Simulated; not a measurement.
# AuS9Bi6, a composed functional: a self-consistent calculation at fixed positions

Program: an electronic-structure code (development build), plane waves with its own PAW datasets. The cell is a slab in vacuum. It was generated, and needn't be a real material.

## Input

Lengths are in Å, energies in eV and positions fractional. Keys for the starting density, mixing and convergence are left out.

```yaml
crystal:
  lattice:
    - [4.067905, 0.0, 0.0]
    - [-0.037506, -15.084449, 0.0]
    - [0.0, 0.0, 13.939924]
  atoms:
    - { symbol: Au, position: [0.2043, 0.540525, 0.317942] }
    - { symbol: S, position: [0.72686, 0.826627, 0.395512] }
    - { symbol: S, position: [0.683487, 0.252416, 0.237439] }
    - { symbol: S, position: [0.183744, 0.137956, 0.032374] }
    - { symbol: S, position: [0.693401, 0.90281, 0.10373] }
    - { symbol: Bi, position: [0.199263, 0.847579, 0.26127] }
    - { symbol: Bi, position: [0.195514, 0.236375, 0.353778] }
    - { symbol: Bi, position: [0.756247, 0.982031, 0.470239] }
    - { symbol: Bi, position: [0.691105, 0.09679, 0.162855] }
    - { symbol: S, position: [0.703895, 0.576636, 0.450443] }
    - { symbol: S, position: [0.645537, 0.483112, 0.175397] }
    - { symbol: S, position: [0.245215, 0.036935, 0.310986] }
    - { symbol: Bi, position: [0.18479, 0.386419, 0.063462] }
    - { symbol: Bi, position: [0.699678, 0.626437, 0.069063] }
    - { symbol: S, position: [0.218531, 0.671179, 0.201054] }
    - { symbol: S, position: [0.174426, 0.3991, 0.418733] }
kpoints:
  mp_grid: { grid: [5, 2, 1], shift: [0.5, 0.5, 0.0] }
magnetization:
  spin_polarized: false
scf:
  occupations: { method: fermi_dirac }
  lower_state_search: "off"
hamiltonian:
  pseudopotentials: { kind: paw }
  xc: { exchange: { rpw86: 0.43, pbe: 0.57 }, correlation: vwn5 }
basis:
  ecutwfc: 420
```

## Result

- Free energy: -96798.4884 eV per cell, -6049.9055 eV per atom (its zero depends on the PAW datasets)
- Energy extrapolated to zero smearing: -96798.2959 eV per cell
- Valence electrons: 163
- k-points at the start of the run: 5
- Spin: not polarised

Electrons near each atom are the smooth valence density's integral over a sphere (radii in Å: Au 1.40, S 1.32, Bi 1.40). The spheres may overlap, only waves up to 11 Å⁻¹ are summed, and the values aren't ionic charges.

| Atom | Electrons |
|---|---|
| Au 1 | 17.63 |
| S 2 | 5.25 |
| S 3 | 5.38 |
| S 4 | 5.10 |
| S 5 | 5.06 |
| Bi 6 | 12.61 |
| Bi 7 | 12.75 |
| Bi 8 | 12.65 |
| Bi 9 | 12.67 |
| S 10 | 4.90 |
| S 11 | 5.16 |
| S 12 | 5.23 |
| Bi 13 | 12.61 |
| Bi 14 | 12.64 |
| S 15 | 5.25 |
| S 16 | 5.11 |

Long-wave Fourier components of the smooth valence density, as its integral over the cell times exp(-iG·r), in electrons:

| h k l | d, Å | Re | Im |
|---|---|---|---|
| 0 1 0 | 15.084 | -4.84 | -3.02 |
| 0 0 1 | 13.940 | 0.08 | -104 |
| 0 1 1 | 10.238 | -12.1 | 0.62 |
| 0 1 -1 | 10.238 | -10.7 | -7.28 |
| 0 2 0 | 7.542 | 21.3 | -8.37 |
| 0 0 2 | 6.970 | -5.53 | 2.39 |
| 0 2 1 | 6.633 | -15.4 | -17.3 |
| 0 2 -1 | 6.633 | -1.63 | -1.94 |
| 0 1 2 | 6.327 | 0.10 | -5.19 |
| 0 1 -2 | 6.327 | -3.56 | -2.24 |
| 0 2 2 | 5.119 | 2.64 | 2.82 |
| 0 2 -2 | 5.119 | 18.0 | 5.02 |
| 0 3 0 | 5.028 | -7.61 | 17.4 |
| 0 3 1 | 4.730 | 17.7 | -2.64 |

This state isn't known to be the ground state.
